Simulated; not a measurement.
# Nd4Pb2Zn10, PBE: a self-consistent calculation at fixed positions

Program: an electronic-structure code (development build), plane waves with its own PAW datasets. The cell is a slab in vacuum. It was generated, and needn't be a real material.

## Input

Lengths are in Å, energies in eV and positions fractional. Keys for the starting density, mixing and convergence are left out.

```yaml
crystal:
  lattice:
    - [4.230721, 0.0, 0.0]
    - [2.172233, 8.448998, 0.0]
    - [0.0, 0.0, 24.75707296]
  atoms:
    - { symbol: Nd, position: [0.815085, 0.407593, 0.34333623] }
    - { symbol: Nd, position: [0.226605, 0.587349, 0.52645355] }
    - { symbol: Nd, position: [0.007945, 0.011037, 0.43971408] }
    - { symbol: Nd, position: [0.034688, 0.010514, 0.62012565] }
    - { symbol: Pb, position: [0.428481, 0.122098, 0.35604114] }
    - { symbol: Pb, position: [0.612087, 0.892479, 0.52935009] }
    - { symbol: Zn, position: [0.204378, 0.632596, 0.40118479] }
    - { symbol: Zn, position: [0.807513, 0.391798, 0.57991914] }
    - { symbol: Zn, position: [0.845209, 0.343216, 0.48280587] }
    - { symbol: Zn, position: [0.167818, 0.641694, 0.65666377] }
    - { symbol: Zn, position: [0.299045, 0.306349, 0.43138607] }
    - { symbol: Zn, position: [0.688718, 0.680025, 0.61793763] }
    - { symbol: Zn, position: [0.663251, 0.697057, 0.45463477] }
    - { symbol: Zn, position: [0.353711, 0.319226, 0.62229719] }
    - { symbol: Zn, position: [0.55223, 0.793356, 0.35413064] }
    - { symbol: Zn, position: [0.382929, 0.22882, 0.52881241] }
kpoints:
  mp_grid: { grid: [5, 2, 1], shift: [0.0, 0.5, 0.0] }
magnetization:
  spin_polarized: false
scf:
  occupations: { method: fermi_dirac }
  lower_state_search: "off"
hamiltonian:
  pseudopotentials: { kind: paw }
  xc: pbe
efield:
  axis: 3
  dipole_correction: true
basis:
  ecutwfc: 420
```

## Result

- Free energy: -86319.4624 eV per cell, -5394.9664 eV per atom (its zero depends on the PAW datasets)
- Energy extrapolated to zero smearing: -86318.1143 eV per cell
- Valence electrons: 204
- k-points at the start of the run: 5
- Spin: not polarised

Electrons near each atom are the smooth valence density's integral over a sphere (radii in Å: Nd 1.40, Pb 1.40, Zn 1.40). The spheres may overlap, only waves up to 11 Å⁻¹ are summed, and the values aren't ionic charges.

| Atom | Electrons |
|---|---|
| Nd 1 | 11.51 |
| Nd 2 | 11.62 |
| Nd 3 | 11.56 |
| Nd 4 | 11.46 |
| Pb 5 | 12.30 |
| Pb 6 | 12.31 |
| Zn 7 | 11.32 |
| Zn 8 | 11.50 |
| Zn 9 | 11.56 |
| Zn 10 | 11.24 |
| Zn 11 | 11.65 |
| Zn 12 | 11.46 |
| Zn 13 | 11.52 |
| Zn 14 | 11.29 |
| Zn 15 | 11.12 |
| Zn 16 | 11.41 |

Long-wave Fourier components of the smooth valence density, as its integral over the cell times exp(-iG·r), in electrons:

| h k l | d, Å | Re | Im |
|---|---|---|---|
| 0 0 1 | 24.757 | -164 | -5.08 |
| 0 0 2 | 12.379 | 71.1 | 3.98 |
| 0 1 0 | 8.449 | -19.6 | -2.48 |
| 0 0 3 | 8.252 | 12.3 | 1.67 |
| 0 1 1 | 7.996 | 9.83 | -2.05 |
| 0 1 -1 | 7.996 | 20.6 | 9.98 |
| 0 1 2 | 6.978 | -2.45 | 0.86 |
| 0 1 -2 | 6.978 | -8.69 | -15.0 |
| 0 0 4 | 6.189 | -42.4 | -4.22 |
| 0 1 3 | 5.904 | 3.47 | 4.08 |
| 0 1 -3 | 5.904 | -7.67 | 13.5 |
| 0 1 4 | 4.993 | -7.96 | -7.68 |
| 0 1 -4 | 4.993 | 15.6 | -5.73 |
| 0 0 5 | 4.951 | 21.7 | -1.02 |

This state isn't known to be the ground state.
